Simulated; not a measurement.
# PtF6CaPd, PBE: a self-consistent calculation at fixed positions

Program: an electronic-structure code (development build), plane waves with its own PAW datasets. The cell is a crystal's, with a point defect. It was generated, and needn't be a real material.

## Input

Lengths are in Å, energies in eV and positions fractional. Keys for the starting density, mixing and convergence are left out.

```yaml
crystal:
  lattice:
    - [5.453362, 0.070806, 0.069101]
    - [-2.665361, 4.672419, 0.002232]
    - [-2.641272, 1.573804, 5.170767]
  atoms:
    - { symbol: Pt, position: [0.001565, 0.984702, 0.001946] }
    - { symbol: F, position: [0.247601, 0.090262, 0.783612] }
    - { symbol: F, position: [0.890865, 0.344064, 0.798076] }
    - { symbol: F, position: [0.638344, 0.753016, 0.812179] }
    - { symbol: F, position: [0.747695, 0.90743, 0.210377] }
    - { symbol: F, position: [0.102389, 0.641777, 0.207305] }
    - { symbol: F, position: [0.345452, 0.235208, 0.205786] }
    - { symbol: Ca, position: [0.523687, 0.511229, 0.520377] }
    - { symbol: Pd, position: [0.778554, 0.309875, 0.218175] }
kpoints:
  mp_grid: { grid: [4, 4, 4], shift: [0.0, 0.0, 0.5] }
magnetization:
  spin_polarized: false
scf:
  occupations: { method: fermi_dirac }
  lower_state_search: "off"
hamiltonian:
  pseudopotentials: { kind: paw }
  xc: pbe
basis:
  ecutwfc: 420
```

## Result

- Free energy: -26160.3881 eV per cell, -2906.7098 eV per atom (its zero depends on the PAW datasets)
- Energy extrapolated to zero smearing: -26160.3333 eV per cell
- Valence electrons: 88
- k-points at the start of the run: 32
- Spin: not polarised

Electrons near each atom are the smooth valence density's integral over a sphere (radii in Å: Pt 1.40, F 0.96, Ca 1.40, Pd 1.40). The spheres may overlap, only waves up to 11 Å⁻¹ are summed, and the values aren't ionic charges.

| Atom | Electrons |
|---|---|
| Pt 1 | 17.51 |
| F 2 | 6.70 |
| F 3 | 6.71 |
| F 4 | 6.73 |
| F 5 | 6.73 |
| F 6 | 6.89 |
| F 7 | 6.72 |
| Ca 8 | 8.41 |
| Pd 9 | 17.62 |

Long-wave Fourier components of the smooth valence density, as its integral over the cell times exp(-iG·r), in electrons:

| h k l | d, Å | Re | Im |
|---|---|---|---|
| 0 0 1 | 5.191 | 21.0 | -14.3 |
| 1 0 0 | 4.599 | 11.7 | 15.3 |
| 0 1 0 | 4.486 | 5.02 | -12.1 |
| 1 -1 -1 | 4.452 | 8.42 | -15.3 |
| 0 1 1 | 4.055 | 10.8 | 2.94 |
| 1 -1 0 | 4.027 | 10.3 | -4.18 |
| 1 0 -1 | 4.016 | 11.5 | 6.16 |
| 1 0 1 | 3.061 | 24.3 | -1.23 |
| 0 1 -1 | 2.978 | 22.3 | -4.39 |
| 1 -1 -2 | 2.969 | 26.1 | -2.00 |
| 1 1 0 | 2.750 | 10.4 | -7.13 |
| 2 -1 -1 | 2.725 | 10.4 | -3.68 |
| 1 -2 -1 | 2.689 | 9.81 | 2.94 |
| 0 1 2 | 2.616 | 1.95 | 12.9 |

This state isn't known to be the ground state.
